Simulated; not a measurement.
# Y4Cd4, PBE: a self-consistent calculation at fixed positions

Program: an electronic-structure code (development build), plane waves with its own PAW datasets. The cell is strained, with displaced atoms. It was generated, and needn't be a real material.

## Input

Lengths are in Å, energies in eV and positions fractional. Keys for the starting density, mixing and convergence are left out.

```yaml
crystal:
  lattice:
    - [7.404218, -0.001225, 0.039256]
    - [-0.001225, 7.429616, 0.010472]
    - [0.019628, 0.005236, 3.719176]
  atoms:
    - { symbol: "Y", position: [0.192457, 0.264578, 0.5604] }
    - { symbol: "Y", position: [0.259545, 0.802782, 0.523538] }
    - { symbol: "Y", position: [0.750584, 0.235676, 0.554745] }
    - { symbol: "Y", position: [0.70166, 0.755856, 0.555578] }
    - { symbol: Cd, position: [0.958794, 0.017392, 0.007483] }
    - { symbol: Cd, position: [0.982766, 0.492561, 0.952602] }
    - { symbol: Cd, position: [0.485332, 0.988038, 0.004914] }
    - { symbol: Cd, position: [0.539537, 0.50087, 0.97209] }
kpoints:
  mp_grid: { grid: [3, 3, 5], shift: [0.5, 0.5, 0.5] }
magnetization:
  spin_polarized: false
scf:
  occupations: { method: fermi_dirac }
  lower_state_search: "off"
hamiltonian:
  pseudopotentials: { kind: paw }
  xc: pbe
basis:
  ecutwfc: 420
```

## Result

- Free energy: -48413.1346 eV per cell, -6051.6418 eV per atom (its zero depends on the PAW datasets)
- Energy extrapolated to zero smearing: -48413.0034 eV per cell
- Valence electrons: 124
- k-points at the start of the run: 23
- Spin: not polarised

Electrons near each atom are the smooth valence density's integral over a sphere (radii in Å: Y 1.40, Cd 1.40). The spheres may overlap, only waves up to 11 Å⁻¹ are summed, and the values aren't ionic charges.

| Atom | Electrons |
|---|---|
| Y 1 | 8.89 |
| Y 2 | 8.87 |
| Y 3 | 8.95 |
| Y 4 | 8.95 |
| Cd 5 | 18.93 |
| Cd 6 | 18.88 |
| Cd 7 | 18.97 |
| Cd 8 | 18.87 |

Long-wave Fourier components of the smooth valence density, as the integral over the cell of the density times exp(-iG·r), in electrons:

| h k l | d, Å | Re | Im |
|---|---|---|---|
| 0 1 0 | 7.430 | 3.28 | -1.85 |
| 1 0 0 | 7.404 | -0.10 | 9.85 |
| 1 -1 0 | 5.245 | -2.63 | 5.68 |
| 1 1 0 | 5.244 | -0.37 | -14.2 |
| 0 0 1 | 3.719 | 35.5 | 13.8 |
| 0 2 0 | 3.715 | 36.2 | 4.74 |
| 2 0 0 | 3.702 | 33.6 | -0.81 |
| 1 0 1 | 3.337 | -2.39 | 9.05 |
| 0 1 1 | 3.329 | 0.12 | -8.63 |
| 0 1 -1 | 3.322 | -2.79 | 6.41 |
| 1 -2 0 | 3.321 | -6.41 | 9.62 |
| 1 2 0 | 3.320 | 5.77 | 2.31 |
| 2 -1 0 | 3.314 | -1.99 | 14.9 |
| 2 1 0 | 3.313 | -2.68 | 13.0 |

This state isn't known to be the ground state.
